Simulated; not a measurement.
# Sr4B2P4, PBEsol: a self-consistent calculation at fixed positions

Program: an electronic-structure code (development build), plane waves with its own PAW datasets. The cell is a known structure type with other elements put in, at an estimated volume. It was generated, and needn't be a real material.

## Input

Lengths are in Å, energies in eV and positions fractional. Keys for the starting density, mixing and convergence are left out.

```yaml
crystal:
  lattice:
    - [0.0, 0.0, 5.638908]
    - [6.42841, -3.39554, 2.819454]
    - [6.42841, 3.39554, -2.819454]
  atoms:
    - { symbol: Sr, position: [0.3364, 0.0147, 0.6875] }
    - { symbol: Sr, position: [0.6636, 0.9853, 0.3125] }
    - { symbol: Sr, position: [0.1636, 0.6875, 0.0147] }
    - { symbol: Sr, position: [0.8364, 0.3125, 0.9853] }
    - { symbol: B, position: [0.25, 0.5, 0.5] }
    - { symbol: B, position: [0.75, 0.5, 0.5] }
    - { symbol: P, position: [0.348, 0.7393, 0.4353] }
    - { symbol: P, position: [0.652, 0.2607, 0.5647] }
    - { symbol: P, position: [0.152, 0.4353, 0.7393] }
    - { symbol: P, position: [0.848, 0.5647, 0.2607] }
kpoints:
  mp_grid: { grid: [4, 3, 3], shift: [0.0, 0.5, 0.5] }
magnetization:
  spin_polarized: false
scf:
  occupations: { method: fermi_dirac }
  lower_state_search: "off"
hamiltonian:
  pseudopotentials: { kind: paw }
  xc: pbesol
basis:
  ecutwfc: 420
```

## Result

- Free energy: -17238.9670 eV per cell, -1723.8967 eV per atom (its zero depends on the PAW datasets)
- Energy extrapolated to zero smearing: -17238.8742 eV per cell
- Valence electrons: 66
- k-points at the start of the run: 14
- Spin: not polarised

Electrons near each atom are the smooth valence density's integral over a sphere (radii in Å: Sr 1.40, B 1.15, P 1.39). The spheres may overlap, only waves up to 11 Å⁻¹ are summed, and the values aren't ionic charges.

| Atom | Electrons |
|---|---|
| Sr 1 | 8.02 |
| Sr 2 | 8.02 |
| Sr 3 | 8.02 |
| Sr 4 | 8.02 |
| B 5 | 2.85 |
| B 6 | 2.85 |
| P 7 | 4.60 |
| P 8 | 4.60 |
| P 9 | 4.60 |
| P 10 | 4.60 |

Long-wave Fourier components of the smooth valence density, as its integral over the cell times exp(-iG·r), in electrons:

| h k l | d, Å | Re | Im |
|---|---|---|---|
| 0 1 1 | 6.428 | 3.02 | 0.00 |
| 0 0 1 | 6.005 | -3.13 | 0.00 |
| 0 1 0 | 6.005 | -3.13 | 0.00 |
| 0 1 2 | 3.624 | -13.6 | 0.00 |
| 0 2 1 | 3.624 | -13.6 | 0.00 |
| 1 0 -2 | 3.596 | 10.8 | 0.00 |
| 1 1 1 | 3.596 | 10.8 | 0.00 |
| 1 2 0 | 3.596 | -10.8 | 0.00 |
| 1 -1 -1 | 3.596 | -10.8 | 0.00 |
| 0 1 -1 | 3.396 | -9.85 | 0.00 |
| 0 2 2 | 3.214 | -18.3 | 0.00 |
| 0 0 2 | 3.002 | 3.97 | 0.00 |
| 0 2 0 | 3.002 | 3.97 | 0.00 |
| 1 0 1 | 2.837 | 15.3 | 0.00 |

This state isn't known to be the ground state.
